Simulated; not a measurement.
# F12Zr2V2, PBE +U: a self-consistent calculation at fixed positions

Program: an electronic-structure code (development build), plane waves with its own PAW datasets. The cell matches entry 1532182 of the Crystallography Open Database, at 1.013 times its volume per atom.

## Input

Lengths are in Å, energies in eV and positions fractional. Keys for the starting density, mixing and convergence are left out.

```yaml
crystal:
  lattice:
    - [4.07751503, 4.07751503, 8.15503005]
    - [8.15503005, 4.07751503, 4.07751503]
    - [4.07751503, 8.15503005, 4.07751503]
  atoms:
    - { symbol: F, position: [0.377125, 0.377125, 0.868625] }
    - { symbol: F, position: [0.877125, 0.877125, 0.368625] }
    - { symbol: F, position: [0.122875, 0.631375, 0.122875] }
    - { symbol: F, position: [0.622875, 0.131375, 0.622875] }
    - { symbol: F, position: [0.122875, 0.122875, 0.631375] }
    - { symbol: F, position: [0.622875, 0.622875, 0.131375] }
    - { symbol: F, position: [0.377125, 0.868625, 0.377125] }
    - { symbol: F, position: [0.877125, 0.368625, 0.877125] }
    - { symbol: F, position: [0.368625, 0.877125, 0.877125] }
    - { symbol: F, position: [0.868625, 0.377125, 0.377125] }
    - { symbol: F, position: [0.131375, 0.622875, 0.622875] }
    - { symbol: F, position: [0.631375, 0.122875, 0.122875] }
    - { symbol: Zr, position: [0.0, 0.0, 0.0] }
    - { symbol: Zr, position: [0.5, 0.5, 0.5] }
    - { symbol: V, position: [0.25, 0.25, 0.25], spin: 2.0 }
    - { symbol: V, position: [0.75, 0.75, 0.75], spin: 2.0 }
kpoints:
  mp_grid: { grid: [4, 4, 4], shift: [0.5, 0.5, 0.5] }
magnetization:
  spin_polarized: true
scf:
  occupations: { method: fermi_dirac }
  lower_state_search: full
hamiltonian:
  pseudopotentials: { kind: paw }
  xc: pbe
  hubbard:
    projectors: all-electron-ortho-atomic
    sites: [{ species: V, l: d, u: 6.04, j: 0.65 }]
basis:
  ecutwfc: 420
```

## Result

- Free energy: -23910.2703 eV per cell, -1494.3919 eV per atom (its zero depends on the PAW datasets)
- Energy extrapolated to zero smearing: -23910.2703 eV per cell
- Valence electrons: 134
- k-points at the start of the run: 32 (the crystal's symmetry wasn't imposed)
- Spin: collinear
- Total spin moment of the cell: about 0.0 μB

Electrons near each atom are the smooth valence density's integral over a sphere (radii in Å: F 0.96, Zr 1.40, V 1.40). The spheres may overlap, only waves up to 11 Å⁻¹ are summed, and the values aren't ionic charges. The spin moments are the program's own, from other spheres that don't overlap.

| Atom | Electrons | Spin moment, μB |
|---|---|---|
| F 1 | 6.76 | -0.01 |
| F 2 | 6.76 | 0.01 |
| F 3 | 6.76 | -0.01 |
| F 4 | 6.76 | 0.01 |
| F 5 | 6.76 | -0.01 |
| F 6 | 6.76 | 0.01 |
| F 7 | 6.76 | -0.01 |
| F 8 | 6.76 | 0.01 |
| F 9 | 6.76 | 0.01 |
| F 10 | 6.76 | -0.01 |
| F 11 | 6.76 | 0.01 |
| F 12 | 6.76 | -0.01 |
| Zr 13 | 10.54 | 0.00 |
| Zr 14 | 10.54 | 0.00 |
| V 15 | 12.16 | -2.26 |
| V 16 | 12.16 | 2.26 |

Long-wave Fourier components of the smooth valence density, as its integral over the cell times exp(-iG·r), in electrons:

| h k l | d, Å | Re | Im |
|---|---|---|---|
| 2 2 2 | 4.708 | -2.06 | 0.00 |
| 1 1 0 | 4.708 | -2.06 | 0.00 |
| 0 1 1 | 4.708 | -2.06 | 0.00 |
| 1 0 1 | 4.708 | -2.06 | 0.00 |
| 2 1 1 | 4.077 | 59.5 | 0.00 |
| 1 1 2 | 4.077 | 59.5 | 0.00 |
| 1 2 1 | 4.077 | 59.5 | 0.00 |
| 3 3 2 | 2.883 | 5.84 | 0.00 |
| 2 3 3 | 2.883 | 5.84 | 0.00 |
| 3 2 3 | 2.883 | 5.84 | 0.00 |
| 0 1 -1 | 2.883 | 5.84 | 0.00 |
| 1 0 -1 | 2.883 | 5.84 | 0.00 |
| 1 -1 0 | 2.883 | 5.84 | 0.00 |
| 3 4 3 | 2.459 | -5.79 | 0.00 |

This state isn't known to be the ground state.
